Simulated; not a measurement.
# Li2AgTeO6, PBE: a self-consistent calculation at fixed positions

Program: an electronic-structure code (development build), plane waves with its own PAW datasets. The cell is a known structure type with other elements put in, at an estimated volume. It was generated, and needn't be a real material.

## Input

Lengths are in Å, energies in eV and positions fractional. Keys for the starting density, mixing and convergence are left out.

```yaml
crystal:
  lattice:
    - [2.533654, 4.388415, 0.0]
    - [-2.533654, 4.388415, 0.0]
    - [0.0, -2.92561, 4.846532]
  atoms:
    - { symbol: Li, position: [0.30167, 0.30167, 0.90501] }
    - { symbol: Li, position: [0.03233, 0.03233, 0.09699] }
    - { symbol: Ag, position: [0.50701, 0.50701, 0.52103] }
    - { symbol: Te, position: [0.82695, 0.82695, 0.48085] }
    - { symbol: O, position: [0.873, 0.617, 0.725] }
    - { symbol: O, position: [0.235, 0.873, 0.725] }
    - { symbol: O, position: [0.617, 0.235, 0.725] }
    - { symbol: O, position: [0.103, 0.455, 0.275] }
    - { symbol: O, position: [0.717, 0.103, 0.275] }
    - { symbol: O, position: [0.455, 0.717, 0.275] }
kpoints:
  mp_grid: { grid: [4, 4, 4], shift: [0.0, 0.0, 0.0] }
magnetization:
  spin_polarized: false
scf:
  occupations: { method: methfessel_paxton, width: 0.0572 }
  lower_state_search: "off"
hamiltonian:
  pseudopotentials: { kind: paw }
  xc: pbe
basis:
  ecutwfc: 420
```

## Result

- Free energy: -18377.8136 eV per cell, -1837.7814 eV per atom (its zero depends on the PAW datasets)
- Energy extrapolated to zero smearing: -18377.8137 eV per cell
- Valence electrons: 77
- k-points at the start of the run: 14
- Spin: not polarised

Electrons near each atom are the smooth valence density's integral over a sphere (radii in Å: Li 1.40, Ag 1.40, Te 1.40, O 0.95). The spheres may overlap, only waves up to 11 Å⁻¹ are summed, and the values aren't ionic charges.

| Atom | Electrons |
|---|---|
| Li 1 | 2.97 |
| Li 2 | 3.03 |
| Ag 3 | 19.45 |
| Te 4 | 15.24 |
| O 5 | 5.74 |
| O 6 | 5.74 |
| O 7 | 5.74 |
| O 8 | 5.74 |
| O 9 | 5.74 |
| O 10 | 5.74 |

Long-wave Fourier components of the smooth valence density, as its integral over the cell times exp(-iG·r), in electrons:

| h k l | d, Å | Re | Im |
|---|---|---|---|
| 0 0 1 | 4.846 | -29.1 | 0.59 |
| 1 1 -1 | 4.201 | -9.76 | -10.8 |
| 0 1 0 | 4.201 | -9.76 | 10.8 |
| 1 0 0 | 4.201 | -9.76 | 10.8 |
| 1 1 0 | 3.757 | 9.94 | 10.4 |
| 0 1 -1 | 3.757 | 9.94 | -10.4 |
| 1 0 -1 | 3.757 | 9.94 | -10.4 |
| 1 1 -2 | 2.799 | 9.18 | 11.7 |
| 0 1 1 | 2.799 | 9.18 | -11.7 |
| 1 0 1 | 2.799 | 9.18 | -11.7 |
| 1 2 -1 | 2.534 | 10.8 | 0.08 |
| 2 1 -1 | 2.534 | 10.8 | -0.08 |
| 1 -1 0 | 2.534 | 10.8 | 0.08 |
| 0 1 -2 | 2.424 | -5.14 | 3.49 |

This state isn't known to be the ground state.
